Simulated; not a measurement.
# F5Be2K, PBE: a self-consistent calculation at fixed positions

Program: an electronic-structure code (development build), plane waves with its own PAW datasets. The cell is a known structure type with other elements put in, then strained and with its atoms displaced. It was generated, and needn't be a real material.

## Input

Lengths are in Å, energies in eV and positions fractional. Keys for the starting density, mixing and convergence are left out.

```yaml
crystal:
  lattice:
    - [4.033801, 2.481479, 0.054362]
    - [4.000541, -2.361774, -0.072666]
    - [0.121057, -0.199563, -6.051547]
  atoms:
    - { symbol: F, position: [0.312067, 0.317933, 0.197763] }
    - { symbol: F, position: [0.581068, 0.918271, 0.486141] }
    - { symbol: Be, position: [0.697521, 0.606533, 0.585506] }
    - { symbol: F, position: [0.66131, 0.663419, 0.817975] }
    - { symbol: F, position: [0.045276, 0.361424, 0.526738] }
    - { symbol: Be, position: [0.373568, 0.265432, 0.426573] }
    - { symbol: F, position: [0.479776, 0.477942, 0.52137] }
    - { symbol: K, position: [0.996474, 0.987405, 0.000152] }
kpoints:
  mp_grid: { grid: [4, 5, 3], shift: [0.0, 0.0, 0.5] }
magnetization:
  spin_polarized: false
scf:
  occupations: { method: methfessel_paxton, width: 0.2301 }
  lower_state_search: "off"
hamiltonian:
  pseudopotentials: { kind: paw }
  xc: pbe
basis:
  ecutwfc: 420
```

## Result

- Free energy: -5775.3704 eV per cell, -721.9213 eV per atom (its zero depends on the PAW datasets)
- Energy extrapolated to zero smearing: -5775.3704 eV per cell
- Valence electrons: 48
- k-points at the start of the run: 31
- Spin: not polarised

Electrons near each atom are the smooth valence density's integral over a sphere (radii in Å: F 0.96, Be 1.31, K 1.40). The spheres may overlap, only waves up to 11 Å⁻¹ are summed, and the values aren't ionic charges.

| Atom | Electrons |
|---|---|
| F 1 | 6.82 |
| F 2 | 6.93 |
| Be 3 | 7.92 |
| F 4 | 6.80 |
| F 5 | 6.84 |
| Be 6 | 7.97 |
| F 7 | 6.91 |
| K 8 | 7.77 |

Long-wave Fourier components of the smooth valence density, as the integral over the cell of the density times exp(-iG·r), in electrons:

| h k l | d, Å | Re | Im |
|---|---|---|---|
| 0 0 1 | 6.044 | -9.69 | 1.28 |
| 1 0 0 | 4.185 | -5.96 | 0.35 |
| 0 1 0 | 4.101 | -5.14 | -2.73 |
| 1 1 0 | 4.016 | -7.14 | -2.38 |
| 1 0 -1 | 3.506 | 19.4 | -0.13 |
| 0 1 1 | 3.496 | -0.67 | 0.84 |
| 1 1 1 | 3.381 | 18.4 | 3.45 |
| 1 0 1 | 3.379 | -0.21 | -0.17 |
| 1 1 -1 | 3.310 | -1.05 | -0.37 |
| 0 1 -1 | 3.299 | 17.1 | 5.82 |
| 0 0 2 | 3.022 | 13.6 | -1.58 |
| 0 1 2 | 2.509 | -3.47 | 1.77 |
| 1 0 -2 | 2.497 | 9.31 | 3.37 |
| 1 1 2 | 2.442 | 8.43 | -1.32 |

This state isn't known to be the ground state.
